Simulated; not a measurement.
# Pt4Sb8, PBEsol: a self-consistent calculation at fixed positions

Program: an electronic-structure code (development build), plane waves with its own PAW datasets. The cell is a known structure type with other elements put in, at an estimated volume, with no exact symmetry. It was generated, and needn't be a real material.

## Input

Lengths are in Å, energies in eV and positions fractional. Keys for the starting density, mixing and convergence are left out.

```yaml
crystal:
  lattice:
    - [6.37518459, -0.06348403, -0.03313775]
    - [-0.06348403, 6.59061111, 0.10193129]
    - [-0.03313775, 0.10193129, 6.26902639]
  atoms:
    - { symbol: Pt, position: [0.009578, 0.05991, 0.999542] }
    - { symbol: Pt, position: [0.496691, 0.989437, 0.513352] }
    - { symbol: Pt, position: [0.500797, 0.480809, 0.015211] }
    - { symbol: Pt, position: [0.992532, 0.467307, 0.478371] }
    - { symbol: Sb, position: [0.361507, 0.328223, 0.389683] }
    - { symbol: Sb, position: [0.096547, 0.572095, 0.912282] }
    - { symbol: Sb, position: [0.889078, 0.115225, 0.654691] }
    - { symbol: Sb, position: [0.5931, 0.854355, 0.130026] }
    - { symbol: Sb, position: [0.58493, 0.630523, 0.613481] }
    - { symbol: Sb, position: [0.888821, 0.375973, 0.141678] }
    - { symbol: Sb, position: [0.110773, 0.865975, 0.404155] }
    - { symbol: Sb, position: [0.384753, 0.081033, 0.904609] }
kpoints:
  mp_grid: { grid: [3, 3, 3], shift: [0.0, 0.0, 0.0] }
magnetization:
  spin_polarized: false
scf:
  occupations: { method: tetrahedron }
  lower_state_search: "off"
hamiltonian:
  pseudopotentials: { kind: paw }
  xc: pbesol
basis:
  ecutwfc: 420
```

## Result

- Free energy: -100799.5282 eV per cell, -8399.9607 eV per atom (its zero depends on the PAW datasets)
- Valence electrons: 192
- k-points at the start of the run: 14
- Spin: not polarised

Electrons near each atom are the smooth valence density's integral over a sphere (radii in Å: Pt 1.40, Sb 1.40). The spheres may overlap, only waves up to 11 Å⁻¹ are summed, and the values aren't ionic charges.

| Atom | Electrons |
|---|---|
| Pt 1 | 17.40 |
| Pt 2 | 17.32 |
| Pt 3 | 17.10 |
| Pt 4 | 17.30 |
| Sb 5 | 13.30 |
| Sb 6 | 13.35 |
| Sb 7 | 13.46 |
| Sb 8 | 13.33 |
| Sb 9 | 13.20 |
| Sb 10 | 13.85 |
| Sb 11 | 13.18 |
| Sb 12 | 13.44 |

Long-wave Fourier components of the smooth valence density, as its integral over the cell times exp(-iG·r), in electrons:

| h k l | d, Å | Re | Im |
|---|---|---|---|
| 0 1 0 | 6.587 | 1.00 | -10.4 |
| 1 0 0 | 6.374 | 0.40 | -4.24 |
| 0 0 1 | 6.266 | 1.16 | -4.17 |
| 1 -1 0 | 4.625 | -3.72 | 9.67 |
| 0 1 1 | 4.614 | -3.70 | 1.57 |
| 1 1 0 | 4.537 | -8.59 | -16.0 |
| 1 0 -1 | 4.491 | 2.46 | 1.16 |
| 0 1 -1 | 4.470 | -2.54 | -12.5 |
| 1 0 1 | 4.446 | -0.47 | -0.73 |
| 1 -1 -1 | 3.775 | 20.0 | 1.04 |
| 1 1 1 | 3.701 | 16.0 | 2.21 |
| 1 -1 1 | 3.670 | 10.5 | 4.70 |
| 1 1 -1 | 3.650 | 16.4 | -8.93 |
| 0 2 0 | 3.294 | 45.3 | 2.59 |

This state isn't known to be the ground state.
